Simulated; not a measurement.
# Ni3Ce3Mg3, PBE: a self-consistent calculation at fixed positions

Program: an electronic-structure code (development build), plane waves with its own PAW datasets. The cell is a known structure type with other elements put in, then strained and with its atoms displaced. It was generated, and needn't be a real material.

## Input

Lengths are in Å, energies in eV and positions fractional. Keys for the starting density, mixing and convergence are left out.

```yaml
crystal:
  lattice:
    - [7.204085, 0.002374, -0.043713]
    - [-3.599986, 6.388303, 0.064793]
    - [-0.023959, 0.027174, 3.981509]
  atoms:
    - { symbol: Ni, position: [0.986833, 0.980633, 0.982295] }
    - { symbol: Ce, position: [0.40909, 0.999454, 0.968145] }
    - { symbol: Ce, position: [0.539724, 0.596497, 0.99665] }
    - { symbol: Ce, position: [0.027362, 0.464273, 0.955225] }
    - { symbol: Mg, position: [0.763097, 0.981187, 0.467762] }
    - { symbol: Mg, position: [0.236369, 0.241587, 0.494373] }
    - { symbol: Mg, position: [0.975894, 0.735131, 0.539352] }
    - { symbol: Ni, position: [0.674555, 0.333268, 0.364903] }
    - { symbol: Ni, position: [0.357163, 0.692905, 0.535214] }
kpoints:
  mp_grid: { grid: [3, 3, 5], shift: [0.5, 0.5, 0.0] }
magnetization:
  spin_polarized: false
scf:
  occupations: { method: fermi_dirac }
  lower_state_search: "off"
hamiltonian:
  pseudopotentials: { kind: paw }
  xc: pbe
basis:
  ecutwfc: 420
```

## Result

- Free energy: -43018.3816 eV per cell, -4779.8202 eV per atom (its zero depends on the PAW datasets)
- Energy extrapolated to zero smearing: -43018.0893 eV per cell
- Valence electrons: 120
- k-points at the start of the run: 23
- Spin: not polarised

Electrons near each atom are the smooth valence density's integral over a sphere (radii in Å: Ni 1.38, Ce 1.40, Mg 1.40). The spheres may overlap, only waves up to 11 Å⁻¹ are summed, and the values aren't ionic charges.

| Atom | Electrons |
|---|---|
| Ni 1 | 17.56 |
| Ce 2 | 9.43 |
| Ce 3 | 9.52 |
| Ce 4 | 9.47 |
| Mg 5 | 9.18 |
| Mg 6 | 9.07 |
| Mg 7 | 9.22 |
| Ni 8 | 17.51 |
| Ni 9 | 17.87 |

Long-wave Fourier components of the smooth valence density, as its integral over the cell times exp(-iG·r), in electrons:

| h k l | d, Å | Re | Im |
|---|---|---|---|
| 0 1 0 | 6.389 | 3.46 | 7.64 |
| 1 0 0 | 6.277 | 1.29 | 0.20 |
| 1 -1 0 | 6.273 | 2.62 | 1.67 |
| 0 0 1 | 3.981 | -13.6 | -2.99 |
| 1 1 0 | 3.668 | 26.5 | 3.67 |
| 1 -2 0 | 3.665 | 35.3 | 3.09 |
| 2 -1 0 | 3.602 | 30.7 | -7.88 |
| 0 1 1 | 3.400 | -1.61 | 1.90 |
| 1 -1 -1 | 3.388 | 21.6 | -6.94 |
| 1 0 -1 | 3.368 | 0.54 | -6.40 |
| 0 1 -1 | 3.358 | 26.8 | -5.54 |
| 1 0 1 | 3.356 | 28.0 | 7.01 |
| 1 -1 1 | 3.336 | 4.64 | -0.59 |
| 0 2 0 | 3.195 | 0.02 | 3.40 |

This state isn't known to be the ground state.
